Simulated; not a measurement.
# B2Be6S6, r2SCAN: a self-consistent calculation at fixed positions

Program: an electronic-structure code (development build), plane waves with its own PAW datasets. The cell is a known structure type with other elements put in, at an estimated volume. It was generated, and needn't be a real material.

## Input

Lengths are in Å, energies in eV and positions fractional. Keys for the starting density, mixing and convergence are left out.

```yaml
crystal:
  lattice:
    - [0.0, 5.840257, 0.0]
    - [5.19392, -2.920128, 0.0]
    - [-1.714936, 2.920128, -6.49371]
  atoms:
    - { symbol: B, position: [0.9217, 0.75, 0.75] }
    - { symbol: B, position: [0.0783, 0.25, 0.25] }
    - { symbol: Be, position: [0.61623, 0.30978, 0.5043] }
    - { symbol: Be, position: [0.81075, 0.19022, 0.9957] }
    - { symbol: Be, position: [0.38377, 0.69022, 0.4957] }
    - { symbol: Be, position: [0.18925, 0.80978, 0.0043] }
    - { symbol: S, position: [0.64347, 0.75, 0.75] }
    - { symbol: S, position: [0.35653, 0.25, 0.25] }
    - { symbol: Be, position: [0.5, 0.5, 0.0] }
    - { symbol: Be, position: [0.0, 0.0, 0.5] }
    - { symbol: S, position: [0.1934, 0.01779, 0.74679] }
    - { symbol: S, position: [0.9224, 0.48221, 0.75321] }
    - { symbol: S, position: [0.8066, 0.98221, 0.25321] }
    - { symbol: S, position: [0.0776, 0.51779, 0.24679] }
kpoints:
  mp_grid: { grid: [4, 4, 3], shift: [0.0, 0.0, 0.5] }
magnetization:
  spin_polarized: false
scf:
  occupations: { method: cold, width: 0.0202 }
  lower_state_search: "off"
hamiltonian:
  pseudopotentials: { kind: paw }
  xc: r2scan
basis:
  ecutwfc: 500
```

## Result

- Free energy: -6296.5998 eV per cell, -449.7571 eV per atom (its zero depends on the PAW datasets)
- Energy extrapolated to zero smearing: -6296.5997 eV per cell
- Valence electrons: 54
- k-points at the start of the run: 26
- Spin: not polarised

Electrons near each atom are the smooth valence density's integral over a sphere (radii in Å: B 1.15, Be 1.31, S 1.32). The spheres may overlap, only waves up to 11 Å⁻¹ are summed, and the values aren't ionic charges.

| Atom | Electrons |
|---|---|
| B 1 | 4.56 |
| B 2 | 4.56 |
| Be 3 | 1.38 |
| Be 4 | 1.38 |
| Be 5 | 1.38 |
| Be 6 | 1.38 |
| S 7 | 5.81 |
| S 8 | 5.81 |
| Be 9 | 1.46 |
| Be 10 | 1.45 |
| S 11 | 5.81 |
| S 12 | 5.81 |
| S 13 | 5.81 |
| S 14 | 5.81 |

Long-wave Fourier components of the smooth valence density, as its integral over the cell times exp(-iG·r), in electrons:

| h k l | d, Å | Re | Im |
|---|---|---|---|
| 1 -1 1 | 4.924 | 8.47 | 0.00 |
| 1 0 0 | 4.924 | 8.46 | 0.00 |
| 0 1 -1 | 4.578 | 9.80 | 0.00 |
| 1 0 1 | 4.514 | -4.36 | 0.00 |
| 1 -1 0 | 4.514 | 4.36 | 0.00 |
| 0 1 1 | 3.557 | -9.24 | 0.00 |
| 1 -1 2 | 3.517 | -3.97 | 0.00 |
| 1 0 -1 | 3.517 | 3.97 | 0.00 |
| 0 0 2 | 3.247 | -17.7 | 0.00 |
| 1 0 2 | 3.096 | -6.78 | 0.00 |
| 1 -1 -1 | 3.096 | -6.76 | 0.00 |
| 1 -2 1 | 2.978 | 6.05 | 0.00 |
| 1 1 0 | 2.978 | -6.04 | 0.00 |
| 2 -1 1 | 2.920 | 5.77 | 0.00 |

This state isn't known to be the ground state.
